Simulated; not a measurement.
# La3Mg3Tl3, r2SCAN: a self-consistent calculation at fixed positions

Program: an electronic-structure code (development build), plane waves with its own PAW datasets. The cell is strained, with displaced atoms. It was generated, and needn't be a real material.

## Input

Lengths are in Å, energies in eV and positions fractional. Keys for the starting density, mixing and convergence are left out.

```yaml
crystal:
  lattice:
    - [7.955576, -0.033789, 0.045276]
    - [-4.00705, 6.681094, 0.171072]
    - [0.027691, 0.1368, 4.826942]
  atoms:
    - { symbol: La, position: [0.423892, 0.037431, 0.000918] }
    - { symbol: La, position: [0.507191, 0.577974, 0.974795] }
    - { symbol: La, position: [0.976332, 0.389914, 0.993124] }
    - { symbol: Mg, position: [0.757623, 0.01351, 0.428087] }
    - { symbol: Mg, position: [0.296934, 0.281246, 0.599858] }
    - { symbol: Mg, position: [0.985277, 0.740526, 0.462433] }
    - { symbol: Tl, position: [0.056464, 0.010951, 0.952209] }
    - { symbol: Tl, position: [0.651853, 0.29628, 0.520226] }
    - { symbol: Tl, position: [0.395385, 0.733523, 0.46726] }
kpoints:
  mp_grid: { grid: [3, 3, 4], shift: [0.5, 0.5, 0.0] }
magnetization:
  spin_polarized: false
scf:
  occupations: { method: gaussian, width: 0.029 }
  lower_state_search: "off"
hamiltonian:
  pseudopotentials: { kind: paw }
  xc: r2scan
basis:
  ecutwfc: 500
```

## Result

- Free energy: -58949.4300 eV per cell, -6549.9367 eV per atom (its zero depends on the PAW datasets)
- Energy extrapolated to zero smearing: -58949.4292 eV per cell
- Valence electrons: 102
- k-points at the start of the run: 19
- Spin: not polarised

Electrons near each atom are the smooth valence density's integral over a sphere (radii in Å: La 1.40, Mg 1.40, Tl 1.40). The spheres may overlap, only waves up to 11 Å⁻¹ are summed, and the values aren't ionic charges.

| Atom | Electrons |
|---|---|
| La 1 | 8.33 |
| La 2 | 8.25 |
| La 3 | 8.16 |
| Mg 4 | 8.99 |
| Mg 5 | 9.14 |
| Mg 6 | 8.78 |
| Tl 7 | 11.53 |
| Tl 8 | 11.58 |
| Tl 9 | 11.58 |

Long-wave Fourier components of the smooth valence density, as its integral over the cell times exp(-iG·r), in electrons:

| h k l | d, Å | Re | Im |
|---|---|---|---|
| 1 -1 0 | 6.856 | 0.69 | -0.86 |
| 1 0 0 | 6.801 | -6.02 | -2.77 |
| 0 1 0 | 6.656 | 7.76 | -4.44 |
| 0 0 1 | 4.821 | -11.7 | 2.89 |
| 0 1 1 | 4.015 | 11.9 | -6.81 |
| 1 0 1 | 4.008 | 15.7 | -8.94 |
| 1 -1 -1 | 3.980 | 2.92 | -8.20 |
| 2 -1 0 | 3.978 | 5.95 | -18.6 |
| 1 -1 1 | 3.908 | 12.2 | 8.08 |
| 1 -2 0 | 3.890 | 10.4 | 0.03 |
| 1 0 -1 | 3.862 | 1.66 | -7.18 |
| 1 1 0 | 3.860 | 11.0 | 3.61 |
| 0 1 -1 | 3.802 | -6.08 | -1.03 |
| 2 -2 0 | 3.428 | -0.50 | -1.82 |

This state isn't known to be the ground state.
